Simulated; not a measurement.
# FeSnTiAg2Pt6, a composed functional: a self-consistent calculation at fixed positions

Program: an electronic-structure code (development build), plane waves with its own PAW datasets. The cell is a stack of two films. It was generated, and needn't be a real material.

## Input

Lengths are in Å, energies in eV and positions fractional. Keys for the starting density, mixing and convergence are left out.

```yaml
crystal:
  lattice:
    - [4.350398, -0.123025, -0.024656]
    - [1.276607, -3.822394, -0.072753]
    - [-0.071112, 0.205543, 12.150184]
  atoms:
    - { symbol: Fe, position: [0.245771, 0.798282, 0.053149] }
    - { symbol: Sn, position: [0.980117, 0.414134, 0.247683] }
    - { symbol: Ti, position: [0.680872, 0.049114, 0.191779] }
    - { symbol: Ag, position: [0.469222, 0.128791, 0.579518] }
    - { symbol: Ag, position: [0.505553, 0.086445, 0.885799] }
    - { symbol: Pt, position: [0.936926, 0.111033, 0.439595] }
    - { symbol: Pt, position: [0.948408, 0.128159, 0.740546] }
    - { symbol: Pt, position: [0.47028, 0.606216, 0.450325] }
    - { symbol: Pt, position: [0.525335, 0.576762, 0.758004] }
    - { symbol: Pt, position: [0.980994, 0.574322, 0.596795] }
    - { symbol: Pt, position: [0.937949, 0.637151, 0.902213] }
kpoints:
  mp_grid: { grid: [5, 5, 2], shift: [0.5, 0.5, 0.0] }
magnetization:
  spin_polarized: false
scf:
  occupations: { method: gaussian, width: 0.0129 }
  lower_state_search: "off"
hamiltonian:
  pseudopotentials: { kind: paw }
  xc:
    exchange: { pbe: { weight: 1.0, kappa: 0.876, mu: 0.1137 } }
    correlation: { pbe: { weight: 1.0, beta: 0.0387 } }
basis:
  ecutwfc: 420
```

## Result

- Free energy: -102137.0190 eV per cell, -9285.1835 eV per atom (its zero depends on the PAW datasets)
- Energy extrapolated to zero smearing: -102137.0183 eV per cell
- Valence electrons: 188
- k-points at the start of the run: 26
- Spin: not polarised

Electrons near each atom are the smooth valence density's integral over a sphere (radii in Å: Fe 1.40, Sn 1.40, Ti 1.40, Ag 1.40, Pt 1.40). The spheres may overlap, only waves up to 11 Å⁻¹ are summed, and the values aren't ionic charges.

| Atom | Electrons |
|---|---|
| Fe 1 | 15.20 |
| Sn 2 | 12.49 |
| Ti 3 | 10.87 |
| Ag 4 | 18.70 |
| Ag 5 | 18.81 |
| Pt 6 | 17.25 |
| Pt 7 | 17.58 |
| Pt 8 | 17.24 |
| Pt 9 | 17.65 |
| Pt 10 | 17.28 |
| Pt 11 | 17.35 |

Long-wave Fourier components of the smooth valence density, as its integral over the cell times exp(-iG·r), in electrons:

| h k l | d, Å | Re | Im |
|---|---|---|---|
| 0 0 1 | 12.144 | -16.1 | 34.6 |
| 0 0 2 | 6.072 | 6.99 | 6.11 |
| 1 0 0 | 4.087 | 1.65 | 9.75 |
| 0 0 3 | 4.048 | -24.0 | 6.88 |
| 1 0 1 | 3.874 | -3.83 | -15.9 |
| 1 0 -1 | 3.873 | 3.26 | 3.51 |
| 0 1 0 | 3.783 | 3.26 | -1.28 |
| 0 1 -1 | 3.647 | 8.35 | 20.0 |
| 0 1 1 | 3.578 | 9.06 | 15.9 |
| 1 1 0 | 3.424 | 1.47 | 2.00 |
| 1 0 2 | 3.391 | -18.4 | -22.5 |
| 1 0 -2 | 3.390 | 1.45 | -16.4 |
| 1 1 -1 | 3.321 | -4.61 | 16.4 |
| 1 1 1 | 3.269 | -12.0 | -0.90 |

This state isn't known to be the ground state.
